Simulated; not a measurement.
# Ag4Sr2, PBE: a self-consistent calculation at fixed positions

Program: an electronic-structure code (development build), plane waves with its own PAW datasets. The cell is a known structure type with other elements put in, at an estimated volume. It was generated, and needn't be a real material.

## Input

Lengths are in Å, energies in eV and positions fractional. Keys for the starting density, mixing and convergence are left out.

```yaml
crystal:
  lattice:
    - [0.0, 4.197358, 4.197358]
    - [4.197358, 0.0, 4.197358]
    - [4.197358, 4.197358, 0.0]
  atoms:
    - { symbol: Ag, position: [0.625, 0.625, 0.625] }
    - { symbol: Ag, position: [0.125, 0.625, 0.625] }
    - { symbol: Ag, position: [0.625, 0.625, 0.125] }
    - { symbol: Ag, position: [0.625, 0.125, 0.625] }
    - { symbol: Sr, position: [0.0, 0.0, 0.0] }
    - { symbol: Sr, position: [0.25, 0.25, 0.25] }
kpoints:
  mp_grid: { grid: [4, 4, 4], shift: [0.0, 0.0, 0.0] }
magnetization:
  spin_polarized: false
scf:
  occupations: { method: fermi_dirac }
  lower_state_search: "off"
hamiltonian:
  pseudopotentials: { kind: paw }
  xc: pbe
basis:
  ecutwfc: 420
```

## Result

- Free energy: -37451.8353 eV per cell, -6241.9726 eV per atom (its zero depends on the PAW datasets)
- Energy extrapolated to zero smearing: -37451.7180 eV per cell
- Valence electrons: 96
- k-points at the start of the run: 8
- Spin: not polarised

Electrons near each atom are the smooth valence density's integral over a sphere (radii in Å: Ag 1.40, Sr 1.40). The spheres may overlap, only waves up to 11 Å⁻¹ are summed, and the values aren't ionic charges.

| Atom | Electrons |
|---|---|
| Ag 1 | 18.03 |
| Ag 2 | 18.03 |
| Ag 3 | 18.03 |
| Ag 4 | 18.03 |
| Sr 5 | 8.04 |
| Sr 6 | 8.04 |

Long-wave Fourier components of the smooth valence density, as its integral over the cell times exp(-iG·r), in electrons:

| h k l | d, Å | Re | Im |
|---|---|---|---|
| 0 0 1 | 4.847 | -15.8 | 15.8 |
| 0 1 0 | 4.847 | -15.8 | 15.8 |
| 1 0 0 | 4.847 | -15.8 | 15.8 |
| 1 1 1 | 4.847 | -15.8 | -15.8 |
| 1 2 1 | 2.968 | 9.04 | 0.00 |
| 2 1 1 | 2.968 | 9.04 | 0.00 |
| 0 1 -1 | 2.968 | 9.04 | 0.00 |
| 1 0 -1 | 2.968 | 9.04 | 0.00 |
| 1 1 2 | 2.968 | 9.04 | 0.00 |
| 1 -1 0 | 2.968 | 9.04 | 0.00 |
| 1 1 -1 | 2.531 | 19.2 | -19.2 |
| 1 2 0 | 2.531 | 19.2 | 19.2 |
| 1 2 2 | 2.531 | 19.2 | -19.2 |
| 2 1 0 | 2.531 | 19.2 | 19.2 |

This state isn't known to be the ground state.
